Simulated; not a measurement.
# Mg4Si4Ce2, PBE +U: a self-consistent calculation at fixed positions

Program: an electronic-structure code (development build), plane waves with its own PAW datasets. The cell matches entry 1528260 of the Crystallography Open Database, at 1.021 times its volume per atom.

## Input

Lengths are in Å, energies in eV and positions fractional. Keys for the starting density, mixing and convergence are left out.

```yaml
crystal:
  lattice:
    - [4.2798343, 0.0, 0.0]
    - [0.0, 8.5596686, 0.0]
    - [0.0, 0.0, 5.80546935]
  atoms:
    - { symbol: Mg, position: [0.0, 0.25, 0.5] }
    - { symbol: Mg, position: [0.0, 0.75, 0.5] }
    - { symbol: Mg, position: [0.5, 0.0, 0.5] }
    - { symbol: Mg, position: [0.5, 0.5, 0.5] }
    - { symbol: Si, position: [0.5, 0.25, 0.24] }
    - { symbol: Si, position: [0.5, 0.75, 0.24] }
    - { symbol: Si, position: [0.5, 0.25, 0.76] }
    - { symbol: Si, position: [0.5, 0.75, 0.76] }
    - { symbol: Ce, position: [0.0, 0.0, 0.0] }
    - { symbol: Ce, position: [0.0, 0.5, 0.0] }
kpoints:
  mp_grid: { grid: [4, 2, 3], shift: [0.0, 0.0, 0.5] }
magnetization:
  spin_polarized: true
scf:
  occupations: { method: fermi_dirac }
hamiltonian:
  pseudopotentials: { kind: paw }
  xc: pbe
  hubbard:
    projectors: all-electron-ortho-atomic
    sites: [{ species: Ce, l: f, u_eff: 5.44 }]
basis:
  ecutwfc: 420
```

## Result

- Free energy: -23391.0022 eV per cell, -2339.1002 eV per atom (its zero depends on the PAW datasets)
- Energy extrapolated to zero smearing: -23390.8819 eV per cell
- Valence electrons: 80
- k-points at the start of the run: 12
- Spin: collinear
- Total spin moment of the cell: about 2.2 μB

Electrons near each atom are the smooth valence density's integral over a sphere (radii in Å: Mg 1.40, Si 1.40, Ce 1.40). The spheres may overlap, only waves up to 11 Å⁻¹ are summed, and the values aren't ionic charges. The spin moments are the program's own, from other spheres that don't overlap.

| Atom | Electrons | Spin moment, μB |
|---|---|---|
| Mg 1 | 9.18 | 0.00 |
| Mg 2 | 9.18 | 0.00 |
| Mg 3 | 9.18 | 0.00 |
| Mg 4 | 9.18 | 0.00 |
| Si 5 | 3.29 | 0.00 |
| Si 6 | 3.29 | 0.00 |
| Si 7 | 3.29 | 0.00 |
| Si 8 | 3.29 | 0.00 |
| Ce 9 | 9.26 | 1.02 |
| Ce 10 | 9.26 | 1.02 |

Long-wave Fourier components of the smooth valence density, as its integral over the cell times exp(-iG·r), in electrons:

| h k l | d, Å | Re | Im |
|---|---|---|---|
| 0 0 1 | 5.806 | -16.8 | 0.00 |
| 0 2 0 | 4.280 | 5.56 | 0.00 |
| 1 0 0 | 4.280 | 5.57 | 0.00 |
| 0 2 1 | 3.445 | 10.9 | 0.00 |
| 0 2 -1 | 3.445 | 10.9 | 0.00 |
| 1 0 1 | 3.445 | 10.9 | 0.00 |
| 1 0 -1 | 3.445 | 10.9 | 0.00 |
| 1 2 0 | 3.026 | -15.0 | 0.00 |
| 1 -2 0 | 3.026 | -15.0 | 0.00 |
| 0 0 2 | 2.903 | 32.3 | 0.00 |
| 1 2 1 | 2.684 | 34.4 | 0.00 |
| 1 2 -1 | 2.684 | 34.4 | 0.00 |
| 1 -2 1 | 2.684 | 34.4 | 0.00 |
| 1 -2 -1 | 2.684 | 34.4 | 0.00 |

This state isn't known to be the ground state. An open f shell has many self-consistent states, and a run often ends in a higher one.
